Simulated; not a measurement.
# In4Ni2Ba2MgMoO6, a composed functional +U: a self-consistent calculation at fixed positions

Program: an electronic-structure code (development build), plane waves with its own PAW datasets. The cell is a stack of two films. It was generated, and needn't be a real material.

## Input

Lengths are in Å, energies in eV and positions fractional. Keys for the starting density, mixing and convergence are left out.

```yaml
crystal:
  lattice:
    - [5.37091, 0.009005, -0.026436]
    - [-2.14159, -5.040817, -0.014535]
    - [-0.043873, 0.045648, 8.896784]
  atoms:
    - { symbol: In, position: [0.910787, 0.913846, 0.105276] }
    - { symbol: In, position: [0.373442, 0.529575, 0.163064] }
    - { symbol: In, position: [0.248975, 0.967417, 0.383953] }
    - { symbol: In, position: [0.865753, 0.397738, 0.303235] }
    - { symbol: Ni, position: [0.501266, 0.056757, 0.108788], spin: 2.0 }
    - { symbol: Ni, position: [0.737507, 0.903393, 0.331635], spin: 2.0 }
    - { symbol: Ba, position: [0.822319, 0.196673, 0.802665] }
    - { symbol: Ba, position: [0.496633, 0.479454, 0.513201] }
    - { symbol: Mg, position: [0.524691, 0.458999, 0.897081] }
    - { symbol: Mo, position: [0.187959, 0.840396, 0.636824], spin: 2.0 }
    - { symbol: O, position: [0.47733, 0.973119, 0.520044] }
    - { symbol: O, position: [0.367625, 0.691966, 0.761631] }
    - { symbol: O, position: [0.851296, 0.685678, 0.775796] }
    - { symbol: O, position: [0.013843, 0.009555, 0.525539] }
    - { symbol: O, position: [0.331885, 0.114831, 0.759638] }
    - { symbol: O, position: [0.048481, 0.517967, 0.497875] }
kpoints:
  mp_grid: { grid: [4, 4, 2], shift: [0.5, 0.0, 0.0] }
magnetization:
  spin_polarized: true
scf:
  occupations: { method: fermi_dirac }
hamiltonian:
  pseudopotentials: { kind: paw }
  xc: { exchange: { pbe: 0.57, rpw86: 0.43 }, correlation: pbesol }
  hubbard:
    projectors: all-electron-ortho-atomic
    sites:
      - { species: Mo, l: d, u_eff: 0.73 }
      - { species: Ni, l: d, u_eff: 6.79 }
basis:
  ecutwfc: 420
```

## Result

- Free energy: -56519.7383 eV per cell, -3532.4836 eV per atom (its zero depends on the PAW datasets)
- Energy extrapolated to zero smearing: -56519.6582 eV per cell
- Valence electrons: 168
- k-points at the start of the run: 16
- Spin: collinear
- Total spin moment of the cell: about 0.9 μB

Electrons near each atom are the smooth valence density's integral over a sphere (radii in Å: In 1.40, Ni 1.38, Ba 1.40, Mg 1.40, Mo 1.40, O 0.95). The spheres may overlap, only waves up to 11 Å⁻¹ are summed, and the values aren't ionic charges. The spin moments are the program's own, from other spheres that don't overlap.

| Atom | Electrons | Spin moment, μB |
|---|---|---|
| In 1 | 11.74 | 0.00 |
| In 2 | 11.70 | 0.00 |
| In 3 | 13.01 | 0.00 |
| In 4 | 11.89 | 0.00 |
| Ni 5 | 17.45 | 0.96 |
| Ni 6 | 18.17 | 0.00 |
| Ba 7 | 7.47 | 0.00 |
| Ba 8 | 7.63 | 0.00 |
| Mg 9 | 9.41 | 0.00 |
| Mo 10 | 14.70 | 0.00 |
| O 11 | 6.10 | 0.00 |
| O 12 | 5.75 | 0.00 |
| O 13 | 5.68 | 0.00 |
| O 14 | 5.90 | 0.00 |
| O 15 | 5.86 | 0.00 |
| O 16 | 5.80 | 0.00 |

Long-wave Fourier components of the smooth valence density, as its integral over the cell times exp(-iG·r), in electrons:

| h k l | d, Å | Re | Im |
|---|---|---|---|
| 0 0 1 | 8.896 | -14.4 | -19.9 |
| 0 1 0 | 5.037 | 27.6 | 14.7 |
| 1 0 0 | 4.939 | -14.7 | 1.53 |
| 1 -1 0 | 4.525 | -3.31 | -7.12 |
| 0 0 2 | 4.448 | -12.2 | -3.68 |
| 0 1 -1 | 4.402 | -5.06 | 2.47 |
| 0 1 1 | 4.364 | -8.35 | -25.9 |
| 1 0 -1 | 4.343 | -35.3 | 6.85 |
| 1 0 1 | 4.295 | -0.78 | 12.0 |
| 1 -1 -1 | 4.038 | -8.61 | 3.06 |
| 1 -1 1 | 4.029 | 24.4 | 4.28 |
| 0 1 -2 | 3.351 | 0.23 | 7.31 |
| 1 0 -2 | 3.327 | 17.5 | -15.8 |
| 0 1 2 | 3.317 | 8.83 | -16.2 |

This state isn't known to be the ground state.
